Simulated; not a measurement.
# Pb2V6, r2SCAN: a self-consistent calculation at fixed positions

Program: an electronic-structure code (development build), plane waves with its own PAW datasets. The cell matches entry 1523836 of the Crystallography Open Database, at 1.024 times its volume per atom.

## Input

Lengths are in Å, energies in eV and positions fractional. Keys for the starting density, mixing and convergence are left out.

```yaml
crystal:
  lattice:
    - [4.975577, 0.0, 0.0]
    - [0.0, 4.975577, 0.0]
    - [0.0, 0.0, 4.975577]
  atoms:
    - { symbol: Pb, position: [0.0, 0.0, 0.0] }
    - { symbol: Pb, position: [0.5, 0.5, 0.5] }
    - { symbol: V, position: [0.25, 0.0, 0.5] }
    - { symbol: V, position: [0.5, 0.75, 0.0] }
    - { symbol: V, position: [0.75, 0.0, 0.5] }
    - { symbol: V, position: [0.5, 0.25, 0.0] }
    - { symbol: V, position: [0.0, 0.5, 0.75] }
    - { symbol: V, position: [0.0, 0.5, 0.25] }
kpoints:
  mp_grid: { grid: [4, 4, 4], shift: [0.5, 0.5, 0.5] }
magnetization:
  spin_polarized: false
scf:
  occupations: { method: fermi_dirac, width: 0.1313 }
  lower_state_search: "off"
hamiltonian:
  pseudopotentials: { kind: paw }
  xc: r2scan
basis:
  ecutwfc: 500
```

## Result

- Free energy: -41342.9720 eV per cell, -5167.8715 eV per atom (its zero depends on the PAW datasets)
- Energy extrapolated to zero smearing: -41342.7233 eV per cell
- Valence electrons: 106
- k-points at the start of the run: 4
- Spin: not polarised

Electrons near each atom are the smooth valence density's integral over a sphere (radii in Å: Pb 1.40, V 1.40). The spheres may overlap, only waves up to 11 Å⁻¹ are summed, and the values aren't ionic charges.

| Atom | Electrons |
|---|---|
| Pb 1 | 12.57 |
| Pb 2 | 12.57 |
| V 3 | 12.32 |
| V 4 | 12.32 |
| V 5 | 12.32 |
| V 6 | 12.32 |
| V 7 | 12.32 |
| V 8 | 12.32 |

Long-wave Fourier components of the smooth valence density, as its integral over the cell times exp(-iG·r), in electrons:

| h k l | d, Å | Re | Im |
|---|---|---|---|
| 0 1 1 | 3.518 | -1.19 | 0.00 |
| 0 1 -1 | 3.518 | -1.19 | 0.00 |
| 1 0 1 | 3.518 | -1.19 | 0.00 |
| 1 0 -1 | 3.518 | -1.19 | 0.00 |
| 1 1 0 | 3.518 | -1.19 | 0.00 |
| 1 -1 0 | 3.518 | -1.19 | 0.00 |
| 0 0 2 | 2.488 | 26.4 | 0.00 |
| 0 2 0 | 2.488 | 26.4 | 0.00 |
| 2 0 0 | 2.488 | 26.4 | 0.00 |
| 0 1 2 | 2.225 | 25.3 | 0.00 |
| 0 1 -2 | 2.225 | 25.3 | 0.00 |
| 0 2 1 | 2.225 | -25.3 | 0.00 |
| 0 2 -1 | 2.225 | -25.3 | 0.00 |
| 1 0 2 | 2.225 | -25.3 | 0.00 |

This state isn't known to be the ground state.
